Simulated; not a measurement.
# SnMn3C, PBE with spin-orbit coupling: a self-consistent calculation at fixed positions

Program: an electronic-structure code (development build), plane waves with its own PAW datasets. The cell is a known structure type with other elements put in, at an estimated volume. It was generated, and needn't be a real material.

## Input

Lengths are in Å, energies in eV and positions fractional. Keys for the starting density, mixing and convergence are left out.

```yaml
crystal:
  lattice:
    - [4.085594, 0.0, 0.0]
    - [0.0, 4.085594, 0.0]
    - [0.0, 0.0, 4.085594]
  atoms:
    - { symbol: Sn, position: [0.0, 0.0, 0.0] }
    - { symbol: Mn, position: [0.0, 0.5, 0.5], spin: 4.5, spin_axis: [0.0, 0.0, 1.0] }
    - { symbol: Mn, position: [0.5, 0.0, 0.5], spin: -4.5, spin_axis: [0.0, 0.0, 1.0] }
    - { symbol: Mn, position: [0.5, 0.5, 0.0], spin: 4.5, spin_axis: [0.0, 0.0, 1.0] }
    - { symbol: C, position: [0.5, 0.5, 0.5] }
kpoints:
  mp_grid: { grid: [5, 5, 5], shift: [0.5, 0.5, 0.5] }
magnetization:
  noncollinear: true
  spin_orbit: true
scf:
  occupations: { method: fermi_dirac }
hamiltonian:
  pseudopotentials: { kind: paw_fr }
  xc: pbe
basis:
  ecutwfc: 420
```

## Result

- Free energy: -17973.9916 eV per cell, -3594.7983 eV per atom (its zero depends on the PAW datasets)
- Energy extrapolated to zero smearing: -17973.8937 eV per cell
- Valence electrons: 63
- k-points at the start of the run: 27
- Spin: spinor wavefunctions
- Total spin moment of the cell: about (0.0, 0.0, 3.0) μB

Electrons near each atom are the smooth valence density's integral over a sphere (radii in Å: Sn 1.40, Mn 1.40, C 1.06). The spheres may overlap, only waves up to 11 Å⁻¹ are summed, and the values aren't ionic charges. The spin moments are the program's own, under a smooth weight round each atom that overlaps its neighbours', so an atom can show some of a neighbour's spin and they needn't add up to the total.

| Atom | Electrons | Spin moment (x, y, z), μB |
|---|---|---|
| Sn 1 | 12.38 | 0.00, 0.00, -0.02 |
| Mn 2 | 14.67 | 0.00, 0.00, 2.67 |
| Mn 3 | 14.69 | 0.00, 0.00, -2.47 |
| Mn 4 | 14.67 | 0.00, 0.00, 2.67 |
| C 5 | 3.99 | 0.00, 0.00, 0.10 |

Long-wave Fourier components of the smooth valence density, as its integral over the cell times exp(-iG·r), in electrons:

| h k l | d, Å | Re | Im |
|---|---|---|---|
| 0 0 1 | 4.086 | -5.00 | 0.00 |
| 0 1 0 | 4.086 | -4.98 | 0.00 |
| 1 0 0 | 4.086 | -5.00 | 0.00 |
| 1 1 1 | 2.359 | 30.9 | 0.00 |
| 1 1 -1 | 2.359 | 30.9 | 0.00 |
| 1 -1 1 | 2.359 | 30.9 | 0.00 |
| 1 -1 -1 | 2.359 | 30.9 | 0.00 |
| 0 0 2 | 2.043 | 29.5 | 0.00 |
| 0 2 0 | 2.043 | 29.6 | 0.00 |
| 2 0 0 | 2.043 | 29.5 | 0.00 |
| 0 1 2 | 1.827 | -3.11 | 0.00 |
| 0 1 -2 | 1.827 | -3.11 | 0.00 |
| 0 2 1 | 1.827 | -3.11 | 0.00 |
| 0 2 -1 | 1.827 | -3.11 | 0.00 |

A later search on this cell and these settings reached a state 44 meV per atom lower, so the state above isn't the ground state.
